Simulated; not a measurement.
# Si2Pt2Ho, PBE: a self-consistent calculation at fixed positions

Program: an electronic-structure code (development build), plane waves with its own PAW datasets. The cell is a known structure type with other elements put in, then strained and with its atoms displaced. It was generated, and needn't be a real material.

## Input

Lengths are in Å, energies in eV and positions fractional. Keys for the starting density, mixing and convergence are left out.

```yaml
crystal:
  lattice:
    - [-0.003583, 4.222971, 0.009083]
    - [4.2113, -0.003583, -0.003192]
    - [2.107517, 2.099283, -4.832141]
  atoms:
    - { symbol: Si, position: [0.394777, 0.349707, 0.295888] }
    - { symbol: Si, position: [0.611341, 0.62663, 0.729381] }
    - { symbol: Pt, position: [0.78776, 0.248685, 0.47505] }
    - { symbol: Pt, position: [0.190157, 0.78617, 0.542815] }
    - { symbol: Ho, position: [0.972326, 0.005834, 0.99264] }
kpoints:
  mp_grid: { grid: [5, 5, 4], shift: [0.5, 0.0, 0.5] }
magnetization:
  spin_polarized: false
scf:
  occupations: { method: fermi_dirac }
  lower_state_search: "off"
hamiltonian:
  pseudopotentials: { kind: paw }
  xc: pbe
basis:
  ecutwfc: 420
```

## Result

- Free energy: -37638.2134 eV per cell, -7527.6427 eV per atom (its zero depends on the PAW datasets)
- Energy extrapolated to zero smearing: -37637.8533 eV per cell
- Valence electrons: 65
- k-points at the start of the run: 50
- Spin: not polarised

Electrons near each atom are the smooth valence density's integral over a sphere (radii in Å: Si 1.40, Pt 1.40, Ho 1.40). The spheres may overlap, only waves up to 11 Å⁻¹ are summed, and the values aren't ionic charges.

| Atom | Electrons |
|---|---|
| Si 1 | 4.16 |
| Si 2 | 3.96 |
| Pt 3 | 17.48 |
| Pt 4 | 17.51 |
| Ho 5 | 18.96 |

Long-wave Fourier components of the smooth valence density, as its integral over the cell times exp(-iG·r), in electrons:

| h k l | d, Å | Re | Im |
|---|---|---|---|
| 0 0 1 | 4.835 | -12.3 | 2.49 |
| 1 0 0 | 3.876 | 20.6 | 3.35 |
| 1 0 1 | 3.864 | 11.2 | 3.59 |
| 0 1 1 | 3.863 | 4.96 | 1.59 |
| 0 1 0 | 3.859 | 16.4 | -1.10 |
| 1 -1 0 | 2.985 | -4.12 | -0.94 |
| 1 1 1 | 2.979 | -6.19 | 4.52 |
| 1 0 -1 | 2.568 | 3.86 | 0.44 |
| 0 1 2 | 2.562 | 22.4 | -1.51 |
| 0 1 -1 | 2.558 | 14.8 | -0.93 |
| 1 0 2 | 2.557 | 10.5 | 3.04 |
| 1 -1 -1 | 2.544 | 26.0 | 5.41 |
| 1 1 0 | 2.539 | 29.7 | 0.92 |
| 1 -1 1 | 2.535 | 28.7 | 5.35 |

This state isn't known to be the ground state.
